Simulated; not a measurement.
# Cu2O4H4, r2SCAN: a self-consistent calculation at fixed positions

Program: an electronic-structure code (development build), plane waves with its own PAW datasets. The cell is a slab in vacuum. It was generated, and needn't be a real material.

## Input

Lengths are in Å, energies in eV and positions fractional. Keys for the starting density, mixing and convergence are left out.

```yaml
crystal:
  lattice:
    - [2.999693, 0.0, 0.0]
    - [-1.561062, -7.473419, 0.0]
    - [0.0, 0.0, 19.69908855]
  atoms:
    - { symbol: Cu, position: [0.738864, 0.575204, 0.43922207], spin: 1.0 }
    - { symbol: Cu, position: [0.089315, 0.177468, 0.47681326], spin: -1.0 }
    - { symbol: O, position: [0.353807, 0.681403, 0.48588199] }
    - { symbol: O, position: [0.526, 0.060411, 0.43149205] }
    - { symbol: O, position: [0.016048, 0.966021, 0.56850796] }
    - { symbol: O, position: [0.685507, 0.334102, 0.51102248] }
    - { symbol: H, position: [0.383039, 0.679422, 0.53362817] }
    - { symbol: H, position: [0.453233, 0.929676, 0.44044912] }
    - { symbol: H, position: [0.938899, 0.864686, 0.5286684] }
    - { symbol: H, position: [0.729632, 0.425956, 0.54575238] }
kpoints:
  mp_grid: { grid: [6, 3, 1], shift: [0.0, 0.0, 0.0] }
magnetization:
  spin_polarized: true
scf:
  occupations: { method: fermi_dirac }
hamiltonian:
  pseudopotentials: { kind: paw }
  xc: r2scan
efield:
  axis: 3
  dipole_correction: true
basis:
  ecutwfc: 500
```

## Result

- Free energy: -15594.2878 eV per cell, -1559.4288 eV per atom (its zero depends on the PAW datasets)
- Energy extrapolated to zero smearing: -15594.2469 eV per cell
- Valence electrons: 66
- k-points at the start of the run: 10
- Spin: collinear
- Total spin moment of the cell: about -2.0 μB

Electrons near each atom are the smooth valence density's integral over a sphere (radii in Å: Cu 1.40, O 0.95, H 0.66). The spheres may overlap, only waves up to 11 Å⁻¹ are summed, and the values aren't ionic charges. The spin moments are the program's own, from other spheres that don't overlap.

| Atom | Electrons | Spin moment, μB |
|---|---|---|
| Cu 1 | 18.67 | -0.18 |
| Cu 2 | 18.74 | -0.73 |
| O 3 | 5.92 | -0.03 |
| O 4 | 5.83 | -0.09 |
| O 5 | 5.48 | -0.32 |
| O 6 | 5.85 | -0.05 |
| H 7 | 1.10 | 0.00 |
| H 8 | 0.99 | 0.00 |
| H 9 | 0.81 | 0.01 |
| H 10 | 1.04 | 0.00 |

Long-wave Fourier components of the smooth valence density, as its integral over the cell times exp(-iG·r), in electrons:

| h k l | d, Å | Re | Im |
|---|---|---|---|
| 0 0 1 | 19.699 | -62.6 | -9.52 |
| 0 0 2 | 9.850 | 53.3 | 17.6 |
| 0 1 0 | 7.473 | -1.91 | -7.28 |
| 0 1 1 | 6.987 | 1.98 | 12.0 |
| 0 1 -1 | 6.987 | 1.89 | 3.15 |
| 0 0 3 | 6.566 | -39.8 | -23.2 |
| 0 1 2 | 5.954 | -1.93 | -16.4 |
| 0 1 -2 | 5.954 | -1.94 | -0.48 |
| 0 1 3 | 4.933 | 1.45 | 19.5 |
| 0 1 -3 | 4.933 | 1.99 | -0.26 |
| 0 0 4 | 4.925 | 25.0 | 25.7 |
| 0 1 4 | 4.112 | -0.26 | -20.6 |
| 0 1 -4 | 4.112 | -1.91 | -0.96 |
| 0 0 5 | 3.940 | -11.2 | -25.2 |

This state isn't known to be the ground state.
